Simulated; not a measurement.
# AlAsGe4, r2SCAN: a self-consistent calculation at fixed positions

Program: an electronic-structure code (development build), plane waves with its own PAW datasets. The cell is a known structure type with other elements put in, at an estimated volume. It was generated, and needn't be a real material.

## Input

Lengths are in Å, energies in eV and positions fractional. Keys for the starting density, mixing and convergence are left out.

```yaml
crystal:
  lattice:
    - [-2.880754, 2.880754, 3.903716]
    - [2.880754, -2.880754, 3.903716]
    - [2.880754, 2.880754, -3.903716]
  atoms:
    - { symbol: Al, position: [0.0, 0.0, 0.0] }
    - { symbol: As, position: [0.25, 0.75, 0.5] }
    - { symbol: Ge, position: [0.389, 0.35, 0.503] }
    - { symbol: Ge, position: [0.65, 0.153, 0.039] }
    - { symbol: Ge, position: [0.847, 0.886, 0.497] }
    - { symbol: Ge, position: [0.114, 0.611, 0.961] }
kpoints:
  mp_grid: { grid: [4, 4, 5], shift: [0.5, 0.5, 0.0] }
magnetization:
  spin_polarized: false
scf:
  occupations: { method: gaussian, width: 0.0181 }
  lower_state_search: "off"
hamiltonian:
  pseudopotentials: { kind: paw }
  xc: r2scan
basis:
  ecutwfc: 500
```

## Result

- Free energy: -22611.4394 eV per cell, -3768.5732 eV per atom (its zero depends on the PAW datasets)
- Energy extrapolated to zero smearing: -22611.4390 eV per cell
- Valence electrons: 74
- k-points at the start of the run: 40
- Spin: not polarised

Electrons near each atom are the smooth valence density's integral over a sphere (radii in Å: Al 1.40, As 1.40, Ge 1.40). The spheres may overlap, only waves up to 11 Å⁻¹ are summed, and the values aren't ionic charges.

| Atom | Electrons |
|---|---|
| Al 1 | 2.81 |
| As 2 | 14.29 |
| Ge 3 | 12.83 |
| Ge 4 | 12.83 |
| Ge 5 | 12.83 |
| Ge 6 | 12.83 |

Long-wave Fourier components of the smooth valence density, as its integral over the cell times exp(-iG·r), in electrons:

| h k l | d, Å | Re | Im |
|---|---|---|---|
| 0 1 0 | 4.636 | 1.21 | 8.52 |
| 0 1 -1 | 4.636 | 1.21 | -8.52 |
| 1 0 0 | 4.636 | 1.21 | -8.52 |
| 1 0 -1 | 4.636 | 1.20 | 8.52 |
| 0 0 1 | 4.074 | -11.2 | 0.00 |
| 1 -1 0 | 4.074 | -11.2 | 0.00 |
| 1 1 -1 | 3.904 | -6.55 | 0.00 |
| 1 -1 1 | 2.881 | -26.2 | 0.00 |
| 1 -1 -1 | 2.881 | -26.2 | 0.00 |
| 1 1 0 | 2.819 | 10.0 | 36.5 |
| 0 2 -1 | 2.819 | 10.0 | -36.5 |
| 1 1 -2 | 2.819 | 10.0 | 36.5 |
| 2 0 -1 | 2.819 | 10.0 | -36.5 |
| 0 1 1 | 2.447 | -5.75 | -11.8 |

This state isn't known to be the ground state.
